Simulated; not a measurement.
# LiHg, PBE: a self-consistent calculation at fixed positions

Program: an electronic-structure code (development build), plane waves with its own PAW datasets. The cell matches entry 1523147 of the Crystallography Open Database, at 0.975 times its volume per atom.

## Input

Lengths are in Å, energies in eV and positions fractional. Keys for the starting density, mixing and convergence are left out.

```yaml
crystal:
  lattice:
    - [3.266314, 0.0, 0.0]
    - [0.0, 3.266314, 0.0]
    - [0.0, 0.0, 3.266314]
  atoms:
    - { symbol: Li, position: [0.0, 0.0, 0.0] }
    - { symbol: Hg, position: [0.5, 0.5, 0.5] }
kpoints:
  mp_grid: { grid: [6, 6, 6], shift: [0.0, 0.0, 0.0] }
magnetization:
  spin_polarized: false
scf:
  occupations: { method: fermi_dirac }
  lower_state_search: "off"
hamiltonian:
  pseudopotentials: { kind: paw }
  xc: pbe
basis:
  ecutwfc: 420
```

## Result

- Free energy: -14018.8668 eV per cell, -7009.4334 eV per atom (its zero depends on the PAW datasets)
- Energy extrapolated to zero smearing: -14018.8522 eV per cell
- Valence electrons: 23
- k-points at the start of the run: 20
- Spin: not polarised

Electrons near each atom are the smooth valence density's integral over a sphere (radii in Å: Li 1.40, Hg 1.40). The spheres may overlap, only waves up to 11 Å⁻¹ are summed, and the values aren't ionic charges.

| Atom | Electrons |
|---|---|
| Li 1 | 2.80 |
| Hg 2 | 18.62 |

Long-wave Fourier components of the smooth valence density, as its integral over the cell times exp(-iG·r), in electrons:

| h k l | d, Å | Re | Im |
|---|---|---|---|
| 0 0 1 | 3.266 | -11.4 | 0.00 |
| 0 1 0 | 3.266 | -11.4 | 0.00 |
| 1 0 0 | 3.266 | -11.4 | 0.00 |
| 0 1 1 | 2.310 | 11.1 | 0.00 |
| 0 1 -1 | 2.310 | 11.1 | 0.00 |
| 1 0 1 | 2.310 | 11.1 | 0.00 |
| 1 0 -1 | 2.310 | 11.1 | 0.00 |
| 1 1 0 | 2.310 | 11.1 | 0.00 |
| 1 -1 0 | 2.310 | 11.1 | 0.00 |
| 1 1 1 | 1.886 | -5.56 | 0.00 |
| 1 1 -1 | 1.886 | -5.56 | 0.00 |
| 1 -1 1 | 1.886 | -5.56 | 0.00 |
| 1 -1 -1 | 1.886 | -5.56 | 0.00 |
| 0 0 2 | 1.633 | 6.60 | 0.00 |

This state isn't known to be the ground state.
